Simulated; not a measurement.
# O4Sn2Be2, a composed functional: a self-consistent calculation at fixed positions

Program: an electronic-structure code (development build), plane waves with its own PAW datasets. The cell is a known structure type with other elements put in, then strained and with its atoms displaced. It was generated, and needn't be a real material.

## Input

Lengths are in Å, energies in eV and positions fractional. Keys for the starting density, mixing and convergence are left out.

```yaml
crystal:
  lattice:
    - [2.955938, 0.041313, -0.001102]
    - [-1.442191, 2.569105, -0.011771]
    - [-0.004719, -0.060928, 12.346863]
  atoms:
    - { symbol: O, position: [0.340616, 0.686067, 0.073345] }
    - { symbol: O, position: [0.68754, 0.345272, 0.583692] }
    - { symbol: O, position: [0.34027, 0.688143, 0.427493] }
    - { symbol: O, position: [0.683423, 0.338498, 0.916232] }
    - { symbol: Sn, position: [0.32856, 0.715727, 0.234549] }
    - { symbol: Sn, position: [0.684079, 0.312879, 0.747848] }
    - { symbol: Be, position: [0.945424, 0.999159, 0.001362] }
    - { symbol: Be, position: [0.005408, 0.016272, 0.500341] }
kpoints:
  mp_grid: { grid: [7, 7, 2], shift: [0.5, 0.0, 0.5] }
magnetization:
  spin_polarized: false
scf:
  occupations: { method: cold, width: 0.1197 }
  lower_state_search: "off"
hamiltonian:
  pseudopotentials: { kind: paw }
  xc:
    exchange: { pbe: { weight: 1.0, kappa: 0.844, mu: 0.1521 } }
    correlation: lyp
basis:
  ecutwfc: 420
```

## Result

- Free energy: -14357.9699 eV per cell, -1794.7462 eV per atom (its zero depends on the PAW datasets)
- Energy extrapolated to zero smearing: -14357.9733 eV per cell
- Valence electrons: 56
- k-points at the start of the run: 49
- Spin: not polarised

Electrons near each atom are the smooth valence density's integral over a sphere (radii in Å: O 0.95, Sn 1.40, Be 1.31). The spheres may overlap, only waves up to 11 Å⁻¹ are summed, and the values aren't ionic charges.

| Atom | Electrons |
|---|---|
| O 1 | 5.71 |
| O 2 | 5.64 |
| O 3 | 5.56 |
| O 4 | 5.64 |
| Sn 5 | 12.44 |
| Sn 6 | 12.51 |
| Be 7 | 2.26 |
| Be 8 | 2.15 |

Long-wave Fourier components of the smooth valence density, as its integral over the cell times exp(-iG·r), in electrons:

| h k l | d, Å | Re | Im |
|---|---|---|---|
| 0 0 1 | 12.346 | 1.08 | 0.77 |
| 0 0 2 | 6.173 | -8.22 | -2.60 |
| 0 0 3 | 4.115 | -2.55 | -0.20 |
| 0 0 4 | 3.087 | 9.91 | 3.65 |
| 1 0 0 | 2.598 | -13.2 | 0.95 |
| 0 1 0 | 2.589 | -11.1 | 1.03 |
| 1 0 -1 | 2.545 | 18.6 | -1.43 |
| 1 0 1 | 2.539 | -19.4 | 0.18 |
| 0 1 -1 | 2.539 | -19.7 | 2.71 |
| 1 -1 0 | 2.536 | -18.4 | -0.48 |
| 0 1 1 | 2.529 | 19.5 | -1.31 |
| 1 -1 1 | 2.487 | 14.8 | 0.87 |
| 1 -1 -1 | 2.482 | -15.7 | 0.42 |
| 0 0 5 | 2.469 | 2.64 | -1.30 |

This state isn't known to be the ground state.
